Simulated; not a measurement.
# Ga4Eu2, PBE +U: a self-consistent calculation at fixed positions

Program: an electronic-structure code (development build), plane waves with its own PAW datasets. The cell matches entry 1524859 of the Crystallography Open Database, at 1.003 times its volume per atom.

## Input

Lengths are in Å, energies in eV and positions fractional. Keys for the starting density, mixing and convergence are left out.

```yaml
crystal:
  lattice:
    - [-2.3209197, 3.81097318, 3.81397631]
    - [2.3209197, -3.81097318, 3.81397631]
    - [2.3209197, 3.81097318, -3.81397631]
  atoms:
    - { symbol: Ga, position: [0.212, 0.157, 0.055] }
    - { symbol: Ga, position: [0.602, 0.157, 0.445] }
    - { symbol: Ga, position: [0.788, 0.843, 0.945] }
    - { symbol: Ga, position: [0.398, 0.843, 0.555] }
    - { symbol: Eu, position: [0.798, 0.548, 0.25] }
    - { symbol: Eu, position: [0.202, 0.452, 0.75] }
kpoints:
  mp_grid: { grid: [4, 5, 5], shift: [0.0, 0.0, 0.0] }
magnetization:
  spin_polarized: true
scf:
  occupations: { method: fermi_dirac }
hamiltonian:
  pseudopotentials: { kind: paw }
  xc: pbe
  hubbard:
    projectors: all-electron-ortho-atomic
    sites: [{ species: Eu, l: f, u: 4.82, j: 0.86 }]
basis:
  ecutwfc: 420
```

## Result

- Free energy: -32667.7983 eV per cell, -5444.6330 eV per atom (its zero depends on the PAW datasets)
- Energy extrapolated to zero smearing: -32667.7645 eV per cell
- Valence electrons: 86
- k-points at the start of the run: 51
- Spin: collinear
- Total spin moment of the cell: about 14.2 μB

Electrons near each atom are the smooth valence density's integral over a sphere (radii in Å: Ga 1.40, Eu 1.40). The spheres may overlap, only waves up to 11 Å⁻¹ are summed, and the values aren't ionic charges. The spin moments are the program's own, from other spheres that don't overlap.

| Atom | Electrons | Spin moment, μB |
|---|---|---|
| Ga 1 | 12.05 | -0.01 |
| Ga 2 | 12.05 | -0.01 |
| Ga 3 | 12.05 | -0.01 |
| Ga 4 | 12.05 | -0.01 |
| Eu 5 | 14.89 | 6.90 |
| Eu 6 | 14.89 | 6.90 |

Long-wave Fourier components of the smooth valence density, as its integral over the cell times exp(-iG·r), in electrons:

| h k l | d, Å | Re | Im |
|---|---|---|---|
| 0 1 -1 | 5.392 | 4.72 | 0.00 |
| 1 0 0 | 5.392 | -4.72 | 0.00 |
| 1 0 -1 | 3.965 | 0.12 | 0.00 |
| 0 1 0 | 3.965 | 0.12 | 0.00 |
| 1 1 -1 | 3.814 | 3.29 | 0.00 |
| 1 -1 1 | 3.811 | 8.16 | 0.00 |
| 1 1 -2 | 2.749 | 21.0 | 0.00 |
| 0 2 -1 | 2.749 | 21.0 | 0.00 |
| 1 1 0 | 2.749 | -21.0 | 0.00 |
| 2 0 -1 | 2.749 | -21.0 | 0.00 |
| 0 1 -2 | 2.748 | 31.8 | 0.00 |
| 1 0 1 | 2.748 | 31.8 | 0.00 |
| 1 -2 1 | 2.748 | 31.8 | 0.00 |
| 2 -1 0 | 2.748 | 31.8 | 0.00 |

This state isn't known to be the ground state.
